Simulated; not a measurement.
# Ag2La2Ge4, r2SCAN: a self-consistent calculation at fixed positions

Program: an electronic-structure code (development build), plane waves with its own PAW datasets. The cell is a known structure type with other elements put in, at an estimated volume. It was generated, and needn't be a real material.

## Input

Lengths are in Å, energies in eV and positions fractional. Keys for the starting density, mixing and convergence are left out.

```yaml
crystal:
  lattice:
    - [4.059972, 0.0, 0.0]
    - [0.0, 4.059972, 0.0]
    - [0.0, 0.0, 10.047009]
  atoms:
    - { symbol: Ag, position: [0.75, 0.25, 0.0] }
    - { symbol: Ag, position: [0.25, 0.75, 0.0] }
    - { symbol: La, position: [0.25, 0.25, 0.7651] }
    - { symbol: La, position: [0.75, 0.75, 0.2349] }
    - { symbol: Ge, position: [0.25, 0.25, 0.322] }
    - { symbol: Ge, position: [0.75, 0.75, 0.678] }
    - { symbol: Ge, position: [0.75, 0.25, 0.5] }
    - { symbol: Ge, position: [0.25, 0.75, 0.5] }
kpoints:
  mp_grid: { grid: [5, 5, 2], shift: [0.0, 0.0, 0.0] }
magnetization:
  spin_polarized: false
scf:
  occupations: { method: fermi_dirac, width: 0.0201 }
  lower_state_search: "off"
hamiltonian:
  pseudopotentials: { kind: paw }
  xc: r2scan
basis:
  ecutwfc: 500
```

## Result

- Free energy: -44949.1497 eV per cell, -5618.6437 eV per atom (its zero depends on the PAW datasets)
- Energy extrapolated to zero smearing: -44949.1450 eV per cell
- Valence electrons: 116
- k-points at the start of the run: 12
- Spin: not polarised

Electrons near each atom are the smooth valence density's integral over a sphere (radii in Å: Ag 1.40, La 1.40, Ge 1.40). The spheres may overlap, only waves up to 11 Å⁻¹ are summed, and the values aren't ionic charges.

| Atom | Electrons |
|---|---|
| Ag 1 | 18.16 |
| Ag 2 | 18.16 |
| La 3 | 8.32 |
| La 4 | 8.32 |
| Ge 5 | 13.04 |
| Ge 6 | 13.04 |
| Ge 7 | 12.95 |
| Ge 8 | 12.95 |

Long-wave Fourier components of the smooth valence density, as its integral over the cell times exp(-iG·r), in electrons:

| h k l | d, Å | Re | Im |
|---|---|---|---|
| 0 0 1 | 10.047 | -0.22 | 0.00 |
| 0 0 2 | 5.024 | 27.1 | 0.00 |
| 0 1 1 | 3.764 | -8.55 | 0.00 |
| 0 1 -1 | 3.764 | 8.55 | 0.00 |
| 1 0 1 | 3.764 | -8.55 | 0.00 |
| 1 0 -1 | 3.764 | 8.55 | 0.00 |
| 0 0 3 | 3.349 | 24.3 | 0.00 |
| 0 1 2 | 3.158 | 17.2 | 0.00 |
| 0 1 -2 | 3.158 | -17.2 | 0.00 |
| 1 0 2 | 3.158 | 17.2 | 0.00 |
| 1 0 -2 | 3.158 | -17.2 | 0.00 |
| 1 1 0 | 2.871 | 17.2 | 0.00 |
| 1 -1 0 | 2.871 | -17.2 | 0.00 |
| 1 1 1 | 2.760 | 12.5 | 0.00 |

This state isn't known to be the ground state.
